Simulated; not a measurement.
# InAlPt, PBE: a self-consistent calculation at fixed positions

Program: an electronic-structure code (development build), plane waves with its own PAW datasets. The cell is a known structure type with other elements put in, then strained and with its atoms displaced. It was generated, and needn't be a real material.

## Input

Lengths are in Å, energies in eV and positions fractional. Keys for the starting density, mixing and convergence are left out.

```yaml
crystal:
  lattice:
    - [-0.008463, 3.186192, 3.169647]
    - [3.109417, 0.039545, 3.121638]
    - [3.104197, 3.132963, 0.044766]
  atoms:
    - { symbol: In, position: [0.508031, 0.504037, 0.489053] }
    - { symbol: Al, position: [0.00437, 0.012272, 0.980475] }
    - { symbol: Pt, position: [0.24387, 0.229334, 0.26647] }
kpoints:
  mp_grid: { grid: [5, 5, 5], shift: [0.5, 0.5, 0.0] }
magnetization:
  spin_polarized: false
scf:
  occupations: { method: fermi_dirac }
  lower_state_search: "off"
hamiltonian:
  pseudopotentials: { kind: paw }
  xc: pbe
basis:
  ecutwfc: 420
```

## Result

- Free energy: -18660.0814 eV per cell, -6220.0271 eV per atom (its zero depends on the PAW datasets)
- Energy extrapolated to zero smearing: -18660.0664 eV per cell
- Valence electrons: 34
- k-points at the start of the run: 63
- Spin: not polarised

Electrons near each atom are the smooth valence density's integral over a sphere (radii in Å: In 1.40, Al 1.40, Pt 1.40). The spheres may overlap, only waves up to 11 Å⁻¹ are summed, and the values aren't ionic charges.

| Atom | Electrons |
|---|---|
| In 1 | 11.61 |
| Al 2 | 2.01 |
| Pt 3 | 17.16 |

Long-wave Fourier components of the smooth valence density, as its integral over the cell times exp(-iG·r), in electrons:

| h k l | d, Å | Re | Im |
|---|---|---|---|
| 1 0 0 | 3.650 | -7.35 | -12.3 |
| 1 1 1 | 3.637 | -8.67 | 12.7 |
| 0 1 0 | 3.576 | -6.14 | -12.3 |
| 0 0 1 | 3.568 | -9.09 | -12.9 |
| 1 0 1 | 3.139 | -2.92 | 0.95 |
| 1 1 0 | 3.122 | -2.77 | -2.56 |
| 0 1 1 | 3.111 | -2.94 | 0.08 |
| 2 1 1 | 2.247 | 13.1 | 0.47 |
| 1 -1 0 | 2.214 | 12.8 | -0.82 |
| 1 0 -1 | 2.205 | 12.6 | 0.40 |
| 1 1 2 | 2.205 | 12.7 | 0.05 |
| 1 2 1 | 2.203 | 12.6 | 1.26 |
| 0 1 -1 | 2.182 | 12.3 | 1.19 |
| 2 0 1 | 1.908 | -4.39 | 5.89 |

This state isn't known to be the ground state.
